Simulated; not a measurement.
# InK3F6, revPBE: a self-consistent calculation at fixed positions

Program: an electronic-structure code (development build), plane waves with its own PAW datasets. The cell is a known structure type with other elements put in, at an estimated volume, with no exact symmetry. It was generated, and needn't be a real material.

## Input

Lengths are in Å, energies in eV and positions fractional. Keys for the starting density, mixing and convergence are left out.

```yaml
crystal:
  lattice:
    - [-0.00342288, 4.51546501, 4.46108782]
    - [4.5500128, -0.08580692, 4.54347186]
    - [4.40907626, 4.4569115, 0.05512962]
  atoms:
    - { symbol: In, position: [0.010293, 0.013766, 0.007909] }
    - { symbol: K, position: [0.514166, 0.474176, 0.507648] }
    - { symbol: K, position: [0.280543, 0.238527, 0.240178] }
    - { symbol: K, position: [0.743308, 0.762095, 0.743108] }
    - { symbol: F, position: [0.24674, 0.228194, 0.743519] }
    - { symbol: F, position: [0.728299, 0.775311, 0.241414] }
    - { symbol: F, position: [0.782984, 0.218052, 0.207281] }
    - { symbol: F, position: [0.229289, 0.769211, 0.760968] }
    - { symbol: F, position: [0.239006, 0.772597, 0.227409] }
    - { symbol: F, position: [0.771373, 0.199527, 0.785645] }
kpoints:
  mp_grid: { grid: [4, 4, 4], shift: [0.0, 0.0, 0.0] }
magnetization:
  spin_polarized: false
scf:
  occupations: { method: fermi_dirac }
  lower_state_search: "off"
hamiltonian:
  pseudopotentials: { kind: paw }
  xc: revpbe
basis:
  ecutwfc: 420
```

## Result

- Free energy: -15094.6746 eV per cell, -1509.4675 eV per atom (its zero depends on the PAW datasets)
- Energy extrapolated to zero smearing: -15094.6746 eV per cell
- Valence electrons: 82
- k-points at the start of the run: 36
- Spin: not polarised

Electrons near each atom are the smooth valence density's integral over a sphere (radii in Å: In 1.40, K 1.40, F 0.96). The spheres may overlap, only waves up to 11 Å⁻¹ are summed, and the values aren't ionic charges.

| Atom | Electrons |
|---|---|
| In 1 | 12.01 |
| K 2 | 8.02 |
| K 3 | 7.78 |
| K 4 | 7.78 |
| F 5 | 6.75 |
| F 6 | 6.69 |
| F 7 | 6.82 |
| F 8 | 6.69 |
| F 9 | 6.72 |
| F 10 | 6.72 |

Long-wave Fourier components of the smooth valence density, as the integral over the cell of the density times exp(-iG·r), in electrons:

| h k l | d, Å | Re | Im |
|---|---|---|---|
| 0 1 0 | 5.309 | 11.4 | -1.60 |
| 1 0 0 | 5.180 | 4.24 | -0.08 |
| 1 1 1 | 5.177 | 7.28 | -1.70 |
| 0 0 1 | 5.091 | 7.89 | 0.01 |
| 1 0 1 | 4.527 | 16.4 | 1.62 |
| 0 1 1 | 4.478 | 16.6 | -1.81 |
| 1 1 0 | 4.473 | 15.8 | -0.07 |
| 1 -1 0 | 3.236 | 13.3 | 1.21 |
| 1 2 1 | 3.214 | 12.9 | -3.04 |
| 0 1 -1 | 3.190 | 13.4 | -1.10 |
| 2 1 1 | 3.174 | 12.2 | -4.73 |
| 1 1 2 | 3.134 | 12.9 | -1.76 |
| 1 0 -1 | 3.117 | 12.7 | -0.45 |
| 1 -1 1 | 2.761 | -0.44 | 2.42 |

This state isn't known to be the ground state.
